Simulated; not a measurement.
# NaRu2Se4, PBE: a self-consistent calculation at fixed positions

Program: an electronic-structure code (development build), plane waves with its own PAW datasets. The cell is a known structure type with other elements put in, at an estimated volume. It was generated, and needn't be a real material.

## Input

Lengths are in Å, energies in eV and positions fractional. Keys for the starting density, mixing and convergence are left out.

```yaml
crystal:
  lattice:
    - [0.0, 3.698953, 0.0]
    - [6.367923, 0.0, 0.0]
    - [-2.969147, 1.849476, -5.491877]
  atoms:
    - { symbol: Na, position: [0.0, 0.0, 0.0] }
    - { symbol: Ru, position: [0.266, 0.712, 0.468] }
    - { symbol: Ru, position: [0.734, 0.288, 0.532] }
    - { symbol: Se, position: [0.366, 0.981, 0.268] }
    - { symbol: Se, position: [0.634, 0.019, 0.732] }
    - { symbol: Se, position: [0.882, 0.455, 0.236] }
    - { symbol: Se, position: [0.118, 0.545, 0.764] }
kpoints:
  mp_grid: { grid: [5, 3, 4], shift: [0.5, 0.5, 0.5] }
magnetization:
  spin_polarized: false
scf:
  occupations: { method: cold, width: 0.2158 }
  lower_state_search: "off"
hamiltonian:
  pseudopotentials: { kind: paw }
  xc: pbe
basis:
  ecutwfc: 420
```

## Result

- Free energy: -35121.2006 eV per cell, -5017.3144 eV per atom (its zero depends on the PAW datasets)
- Energy extrapolated to zero smearing: -35121.1967 eV per cell
- Valence electrons: 105
- k-points at the start of the run: 30
- Spin: not polarised

Electrons near each atom are the smooth valence density's integral over a sphere (radii in Å: Na 1.40, Ru 1.40, Se 1.40). The spheres may overlap, only waves up to 11 Å⁻¹ are summed, and the values aren't ionic charges.

| Atom | Electrons |
|---|---|
| Na 1 | 8.94 |
| Ru 2 | 15.22 |
| Ru 3 | 15.22 |
| Se 4 | 15.09 |
| Se 5 | 15.09 |
| Se 6 | 15.18 |
| Se 7 | 15.18 |

Long-wave Fourier components of the smooth valence density, as its integral over the cell times exp(-iG·r), in electrons:

| h k l | d, Å | Re | Im |
|---|---|---|---|
| 0 1 0 | 5.602 | 2.53 | 0.00 |
| 0 0 1 | 5.492 | -19.3 | 0.00 |
| 0 1 -1 | 5.415 | 7.93 | 0.00 |
| 1 0 0 | 3.506 | 6.53 | 0.00 |
| 1 0 1 | 3.506 | 6.52 | 0.00 |
| 0 1 1 | 3.228 | 7.52 | 0.00 |
| 1 1 0 | 3.198 | 2.35 | 0.00 |
| 1 -1 1 | 3.198 | 2.35 | 0.00 |
| 0 2 -1 | 3.182 | 8.26 | 0.00 |
| 0 1 -2 | 3.121 | 11.1 | 0.00 |
| 0 2 0 | 2.801 | 28.1 | 0.00 |
| 1 1 1 | 2.787 | -44.4 | 0.00 |
| 1 -1 0 | 2.787 | -44.4 | 0.00 |
| 0 0 2 | 2.746 | -17.4 | 0.00 |

This state isn't known to be the ground state.
